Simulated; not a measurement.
# Co2O4, r2SCANh: a self-consistent calculation at fixed positions

Program: an electronic-structure code (development build), plane waves with its own PAW datasets. The cell is a known structure type with other elements put in, then strained and with its atoms displaced. It was generated, and needn't be a real material.

## Input

Lengths are in Å, energies in eV and positions fractional. Keys for the starting density, mixing and convergence are left out.

```yaml
crystal:
  lattice:
    - [4.396245, 0.016278, 0.004809]
    - [0.01609, 4.245171, 0.032562]
    - [0.003316, 0.022713, 3.028998]
  atoms:
    - { symbol: Co, position: [0.001316, 0.955744, 0.025957], spin: 3.0 }
    - { symbol: Co, position: [0.50539, 0.518165, 0.508893], spin: 3.0 }
    - { symbol: O, position: [0.342664, 0.318306, 0.026217] }
    - { symbol: O, position: [0.675655, 0.670172, 0.006444] }
    - { symbol: O, position: [0.770089, 0.198797, 0.51499] }
    - { symbol: O, position: [0.159984, 0.825779, 0.499201] }
kpoints:
  mp_grid: { grid: [4, 4, 6], shift: [0, 0, 0] }
magnetization:
  spin_polarized: true
scf:
  occupations: { method: fermi_dirac }
hamiltonian:
  pseudopotentials: { kind: paw }
  xc: r2scanh
basis:
  ecutwfc: 500
```

## Result

- Free energy: -12528.0570 eV per cell, -2088.0095 eV per atom (its zero depends on the PAW datasets)
- Energy extrapolated to zero smearing: -12528.0436 eV per cell
- Valence electrons: 58
- k-points at the start of the run: 52
- Spin: collinear
- Total spin moment of the cell: about 6.0 μB

Electrons near each atom are the smooth valence density's integral over a sphere (radii in Å: Co 1.39, O 0.95). The spheres may overlap, only waves up to 11 Å⁻¹ are summed, and the values aren't ionic charges. The spin moments are the program's own, from other spheres that don't overlap.

| Atom | Electrons | Spin moment, μB |
|---|---|---|
| Co 1 | 17.70 | 2.83 |
| Co 2 | 18.37 | 0.82 |
| O 3 | 5.63 | 0.32 |
| O 4 | 5.75 | 0.34 |
| O 5 | 5.60 | 0.63 |
| O 6 | 5.85 | 0.46 |

Long-wave Fourier components of the smooth valence density, as the integral over the cell of the density times exp(-iG·r), in electrons:

| h k l | d, Å | Re | Im |
|---|---|---|---|
| 1 0 0 | 4.396 | -1.83 | 1.41 |
| 0 1 0 | 4.245 | -1.16 | 5.01 |
| 1 1 0 | 3.065 | 28.2 | 2.85 |
| 1 -1 0 | 3.042 | 26.8 | -5.34 |
| 0 0 1 | 3.029 | -0.18 | -1.86 |
| 1 0 1 | 2.497 | 14.9 | -2.66 |
| 1 0 -1 | 2.492 | 16.5 | 1.34 |
| 0 1 1 | 2.483 | 15.5 | -0.11 |
| 0 1 -1 | 2.448 | 14.7 | 3.73 |
| 2 0 0 | 2.198 | 12.3 | -2.75 |
| 1 1 1 | 2.168 | -9.83 | 2.87 |
| 1 -1 -1 | 2.157 | 11.3 | -0.74 |
| 1 1 -1 | 2.141 | -11.3 | 3.60 |
| 1 -1 1 | 2.136 | 9.77 | -4.63 |

This state isn't known to be the ground state. A hybrid can settle in a wrong state on a partly filled d or f shell, so these values are doubtful.
